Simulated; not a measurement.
# Ni2Li4N4, PBE +U: a self-consistent calculation at fixed positions

Program: an electronic-structure code (development build), plane waves with its own PAW datasets. The cell is a known structure type with other elements put in, at an estimated volume. It was generated, and needn't be a real material.

## Input

Lengths are in Å, energies in eV and positions fractional. Keys for the starting density, mixing and convergence are left out.

```yaml
crystal:
  lattice:
    - [3.838492, 2.849899, 0.0]
    - [-3.838492, 2.849899, 0.0]
    - [1.919246, 1.424949, -4.628137]
  atoms:
    - { symbol: Ni, position: [0.25, 0.75, 0.0] }
    - { symbol: Ni, position: [0.75, 0.25, 0.0] }
    - { symbol: Li, position: [0.043, 0.25, 0.414] }
    - { symbol: Li, position: [0.543, 0.75, 0.414] }
    - { symbol: Li, position: [0.457, 0.25, 0.586] }
    - { symbol: Li, position: [0.957, 0.75, 0.586] }
    - { symbol: "N", position: [0.356, 0.0, 0.288] }
    - { symbol: "N", position: [0.856, 0.5, 0.288] }
    - { symbol: "N", position: [0.144, 0.5, 0.712] }
    - { symbol: "N", position: [0.644, 0.0, 0.712] }
kpoints:
  mp_grid: { grid: [5, 4, 4], shift: [0.0, 0.0, 0.0] }
magnetization:
  spin_polarized: true
scf:
  occupations: { method: fermi_dirac }
hamiltonian:
  pseudopotentials: { kind: paw }
  xc: pbe
  hubbard:
    projectors: all-electron-ortho-atomic
    sites: [{ species: Ni, l: d, u_eff: 2.07 }]
    double_counting: amf
basis:
  ecutwfc: 420
```

## Result

- Free energy: -14034.1190 eV per cell, -1403.4119 eV per atom (its zero depends on the PAW datasets)
- Energy extrapolated to zero smearing: -14033.9957 eV per cell
- Valence electrons: 68
- k-points at the start of the run: 42
- Spin: collinear
- Total spin moment of the cell: about 0.3 μB

Electrons near each atom are the smooth valence density's integral over a sphere (radii in Å: Ni 1.38, Li 1.40, N 1.02). The spheres may overlap, only waves up to 11 Å⁻¹ are summed, and the values aren't ionic charges. The spin moments are the program's own, from other spheres that don't overlap.

| Atom | Electrons | Spin moment, μB |
|---|---|---|
| Ni 1 | 18.12 | 0.06 |
| Ni 2 | 18.12 | 0.06 |
| Li 3 | 3.75 | 0.00 |
| Li 4 | 3.75 | 0.00 |
| Li 5 | 3.75 | 0.00 |
| Li 6 | 3.75 | 0.00 |
| N 7 | 4.74 | 0.05 |
| N 8 | 4.74 | 0.05 |
| N 9 | 4.74 | 0.05 |
| N 10 | 4.74 | 0.05 |

Long-wave Fourier components of the smooth valence density, as its integral over the cell times exp(-iG·r), in electrons:

| h k l | d, Å | Re | Im |
|---|---|---|---|
| 0 0 1 | 4.628 | 19.2 | 0.00 |
| 1 -1 0 | 3.546 | -36.2 | 0.00 |
| 1 -1 1 | 3.546 | -36.2 | 0.00 |
| 1 1 0 | 2.724 | 16.1 | 0.00 |
| 1 1 1 | 2.724 | 16.1 | 0.00 |
| 1 -1 -1 | 2.405 | -18.7 | 0.00 |
| 1 -1 2 | 2.405 | -18.7 | 0.00 |
| 0 0 2 | 2.314 | 17.5 | 0.00 |
| 2 0 1 | 2.288 | -19.5 | 0.00 |
| 0 2 0 | 2.288 | -19.5 | 0.00 |
| 1 1 2 | 2.094 | 34.1 | 0.00 |
| 1 1 -1 | 2.094 | 34.1 | 0.00 |
| 2 0 0 | 2.051 | -18.1 | 0.00 |
| 2 0 2 | 2.051 | -18.1 | 0.00 |

This state isn't known to be the ground state.
